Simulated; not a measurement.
# B2Na5SmS6, a composed functional: a self-consistent calculation at fixed positions

Program: an electronic-structure code (development build), plane waves with its own PAW datasets. The cell is a crystal's, with a point defect. It was generated, and needn't be a real material.

## Input

Lengths are in Å, energies in eV and positions fractional. Keys for the starting density, mixing and convergence are left out.

```yaml
crystal:
  lattice:
    - [0.129559, 6.953911, 0.083915]
    - [5.936785, -3.361734, -0.038951]
    - [-1.920584, 3.345608, -7.519653]
  atoms:
    - { symbol: B, position: [0.927186, 0.754705, 0.732122] }
    - { symbol: B, position: [0.060948, 0.247935, 0.240768] }
    - { symbol: Na, position: [0.579693, 0.289643, 0.505177] }
    - { symbol: Sm, position: [0.823334, 0.199342, 0.017299] }
    - { symbol: Na, position: [0.354057, 0.689861, 0.505971] }
    - { symbol: Na, position: [0.181509, 0.810471, 0.993418] }
    - { symbol: S, position: [0.656515, 0.767994, 0.729554] }
    - { symbol: S, position: [0.345694, 0.227934, 0.237249] }
    - { symbol: Na, position: [0.504588, 0.498778, 0.008784] }
    - { symbol: Na, position: [0.992278, 0.98499, 0.503198] }
    - { symbol: S, position: [0.194369, 0.011838, 0.762624] }
    - { symbol: S, position: [0.943327, 0.500729, 0.756861] }
    - { symbol: S, position: [0.807232, 0.989787, 0.257433] }
    - { symbol: S, position: [0.073216, 0.532294, 0.243152] }
kpoints:
  mp_grid: { grid: [3, 3, 3], shift: [0.5, 0.0, 0.5] }
magnetization:
  spin_polarized: false
scf:
  occupations: { method: fermi_dirac, width: 0.0219 }
  lower_state_search: "off"
hamiltonian:
  pseudopotentials: { kind: paw }
  xc:
    exchange: { pbe: { weight: 1.0, kappa: 0.588, mu: 0.1074 } }
    correlation: pbe
total_charge: 1
basis:
  ecutwfc: 420
```

## Result

- Free energy: -21050.6661 eV per cell, -1503.6190 eV per atom (its zero depends on the PAW datasets)
- Energy extrapolated to zero smearing: -21050.5887 eV per cell
- Valence electrons: 102
- k-points at the start of the run: 14
- Spin: not polarised

Electrons near each atom are the smooth valence density's integral over a sphere (radii in Å: B 1.15, Na 1.40, Sm 1.40, S 1.32). The spheres may overlap, only waves up to 11 Å⁻¹ are summed, and the values aren't ionic charges.

| Atom | Electrons |
|---|---|
| B 1 | 2.99 |
| B 2 | 2.99 |
| Na 3 | 8.18 |
| Sm 4 | 13.64 |
| Na 5 | 8.21 |
| Na 6 | 8.30 |
| S 7 | 5.35 |
| S 8 | 5.29 |
| Na 9 | 8.22 |
| Na 10 | 8.29 |
| S 11 | 5.40 |
| S 12 | 5.38 |
| S 13 | 5.46 |
| S 14 | 5.41 |

Long-wave Fourier components of the smooth valence density, as its integral over the cell times exp(-iG·r), in electrons:

| h k l | d, Å | Re | Im |
|---|---|---|---|
| 0 0 1 | 7.559 | 5.89 | -0.92 |
| 1 0 0 | 5.934 | 8.62 | 2.21 |
| 0 1 0 | 5.802 | 3.50 | -3.63 |
| 1 -1 1 | 5.694 | 1.65 | 3.98 |
| 1 0 1 | 5.336 | 2.39 | 4.65 |
| 0 1 -1 | 5.297 | 9.58 | -6.30 |
| 1 -1 0 | 5.293 | -0.70 | 1.07 |
| 1 0 -1 | 4.200 | 7.00 | 4.12 |
| 0 1 1 | 4.125 | -16.0 | -5.17 |
| 1 -1 2 | 4.049 | -3.93 | 0.68 |
| 0 0 2 | 3.780 | 21.2 | -5.02 |
| 1 -1 -1 | 3.638 | -14.9 | 1.72 |
| 0 1 -2 | 3.614 | 2.53 | -4.05 |
| 1 0 2 | 3.608 | -8.22 | 2.03 |

This state isn't known to be the ground state.
